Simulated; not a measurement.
# Be3La, r2SCAN: a self-consistent calculation at fixed positions

Program: an electronic-structure code (development build), plane waves with its own PAW datasets. The cell is a known structure type with other elements put in, at an estimated volume. It was generated, and needn't be a real material.

## Input

Lengths are in Å, energies in eV and positions fractional. Keys for the starting density, mixing and convergence are left out.

```yaml
crystal:
  lattice:
    - [3.85035, 0.0, 0.0]
    - [0.0, 3.85035, 0.0]
    - [0.0, 0.0, 3.85035]
  atoms:
    - { symbol: Be, position: [0.0, 0.5, 0.5] }
    - { symbol: Be, position: [0.5, 0.0, 0.5] }
    - { symbol: Be, position: [0.5, 0.5, 0.0] }
    - { symbol: La, position: [0.0, 0.0, 0.0] }
kpoints:
  mp_grid: { grid: [5, 5, 5], shift: [0.0, 0.0, 0.0] }
magnetization:
  spin_polarized: false
scf:
  occupations: { method: fermi_dirac }
  lower_state_search: "off"
hamiltonian:
  pseudopotentials: { kind: paw }
  xc: r2scan
basis:
  ecutwfc: 500
```

## Result

- Free energy: -6540.6930 eV per cell, -1635.1733 eV per atom (its zero depends on the PAW datasets)
- Energy extrapolated to zero smearing: -6540.6585 eV per cell
- Valence electrons: 17
- k-points at the start of the run: 10
- Spin: not polarised

Electrons near each atom are the smooth valence density's integral over a sphere (radii in Å: Be 1.31, La 1.40). The spheres may overlap, only waves up to 11 Å⁻¹ are summed, and the values aren't ionic charges.

| Atom | Electrons |
|---|---|
| Be 1 | 1.77 |
| Be 2 | 1.77 |
| Be 3 | 1.77 |
| La 4 | 8.65 |

Long-wave Fourier components of the smooth valence density, as its integral over the cell times exp(-iG·r), in electrons:

| h k l | d, Å | Re | Im |
|---|---|---|---|
| 0 0 1 | 3.850 | 4.87 | 0.00 |
| 0 1 0 | 3.850 | 4.87 | 0.00 |
| 1 0 0 | 3.850 | 4.87 | 0.00 |
| 0 1 1 | 2.723 | 2.94 | 0.00 |
| 0 1 -1 | 2.723 | 2.94 | 0.00 |
| 1 0 1 | 2.723 | 2.94 | 0.00 |
| 1 0 -1 | 2.723 | 2.94 | 0.00 |
| 1 1 0 | 2.723 | 2.94 | 0.00 |
| 1 -1 0 | 2.723 | 2.94 | 0.00 |
| 1 1 1 | 2.223 | 2.20 | 0.00 |
| 1 1 -1 | 2.223 | 2.20 | 0.00 |
| 1 -1 1 | 2.223 | 2.20 | 0.00 |
| 1 -1 -1 | 2.223 | 2.20 | 0.00 |
| 0 0 2 | 1.925 | 1.09 | 0.00 |

This state isn't known to be the ground state.
